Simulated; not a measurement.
# Br4Be2O6B2Sc2, r2SCAN: a self-consistent calculation at fixed positions

Program: an electronic-structure code (development build), plane waves with its own PAW datasets. The cell is a stack of two films. It was generated, and needn't be a real material.

## Input

Lengths are in Å, energies in eV and positions fractional. Keys for the starting density, mixing and convergence are left out.

```yaml
crystal:
  lattice:
    - [5.709382, 0.096903, 0.075391]
    - [-2.318526, 4.617132, 0.040844]
    - [0.143899, 0.170783, 11.069234]
  atoms:
    - { symbol: Br, position: [0.303629, 0.387738, 0.342491] }
    - { symbol: Br, position: [0.782316, 0.153628, 0.223851] }
    - { symbol: Br, position: [0.940899, 0.743151, 0.492931] }
    - { symbol: Br, position: [0.112429, 0.794626, 0.107249] }
    - { symbol: Be, position: [0.046685, 0.536586, 0.287204] }
    - { symbol: Be, position: [0.054592, 0.012855, 0.275503] }
    - { symbol: O, position: [0.465536, 0.456301, 0.911267] }
    - { symbol: O, position: [0.773281, 0.200675, 0.925254] }
    - { symbol: O, position: [0.080054, 0.757207, 0.921187] }
    - { symbol: O, position: [0.742518, 0.805056, 0.729859] }
    - { symbol: O, position: [0.451524, 0.086854, 0.76075] }
    - { symbol: O, position: [0.159857, 0.483274, 0.725972] }
    - { symbol: B, position: [0.756491, 0.485429, 0.922261] }
    - { symbol: B, position: [0.445627, 0.857743, 0.736628] }
    - { symbol: Sc, position: [0.790323, 0.47184, 0.665588] }
    - { symbol: Sc, position: [0.113479, 0.135949, 0.843562] }
kpoints:
  mp_grid: { grid: [4, 4, 2], shift: [0.0, 0.0, 0.5] }
magnetization:
  spin_polarized: false
scf:
  occupations: { method: fermi_dirac }
  lower_state_search: "off"
hamiltonian:
  pseudopotentials: { kind: paw }
  xc: r2scan
basis:
  ecutwfc: 500
```

## Result

- Free energy: -19370.6802 eV per cell, -1210.6675 eV per atom (its zero depends on the PAW datasets)
- Energy extrapolated to zero smearing: -19370.6799 eV per cell
- Valence electrons: 96
- k-points at the start of the run: 16
- Spin: not polarised

Electrons near each atom are the smooth valence density's integral over a sphere (radii in Å: Br 1.40, Be 1.31, O 0.95, B 1.15, Sc 1.40). The spheres may overlap, only waves up to 11 Å⁻¹ are summed, and the values aren't ionic charges.

| Atom | Electrons |
|---|---|
| Br 1 | 6.33 |
| Br 2 | 6.29 |
| Br 3 | 6.26 |
| Br 4 | 6.19 |
| Be 5 | 2.28 |
| Be 6 | 2.31 |
| O 7 | 5.64 |
| O 8 | 5.68 |
| O 9 | 5.66 |
| O 10 | 5.63 |
| O 11 | 6.02 |
| O 12 | 5.60 |
| B 13 | 3.13 |
| B 14 | 4.02 |
| Sc 15 | 9.75 |
| Sc 16 | 9.62 |

Long-wave Fourier components of the smooth valence density, as its integral over the cell times exp(-iG·r), in electrons:

| h k l | d, Å | Re | Im |
|---|---|---|---|
| 0 0 1 | 11.062 | 12.6 | 28.0 |
| 0 0 2 | 5.531 | -19.1 | 13.3 |
| 1 0 0 | 5.143 | 14.8 | 2.78 |
| 1 0 1 | 4.731 | -3.19 | -6.26 |
| 0 1 0 | 4.654 | -5.57 | -3.27 |
| 1 0 -1 | 4.599 | 5.04 | -2.95 |
| 1 -1 0 | 4.578 | 0.46 | -9.97 |
| 0 1 1 | 4.337 | 7.58 | -8.56 |
| 0 1 -1 | 4.244 | 6.26 | -1.53 |
| 1 -1 1 | 4.235 | 3.88 | 1.14 |
| 1 -1 -1 | 4.226 | -7.77 | -2.13 |
| 1 0 2 | 3.838 | 14.8 | -0.64 |
| 1 0 -2 | 3.699 | -6.45 | 2.15 |
| 0 0 3 | 3.688 | 1.65 | 2.70 |

This state isn't known to be the ground state.
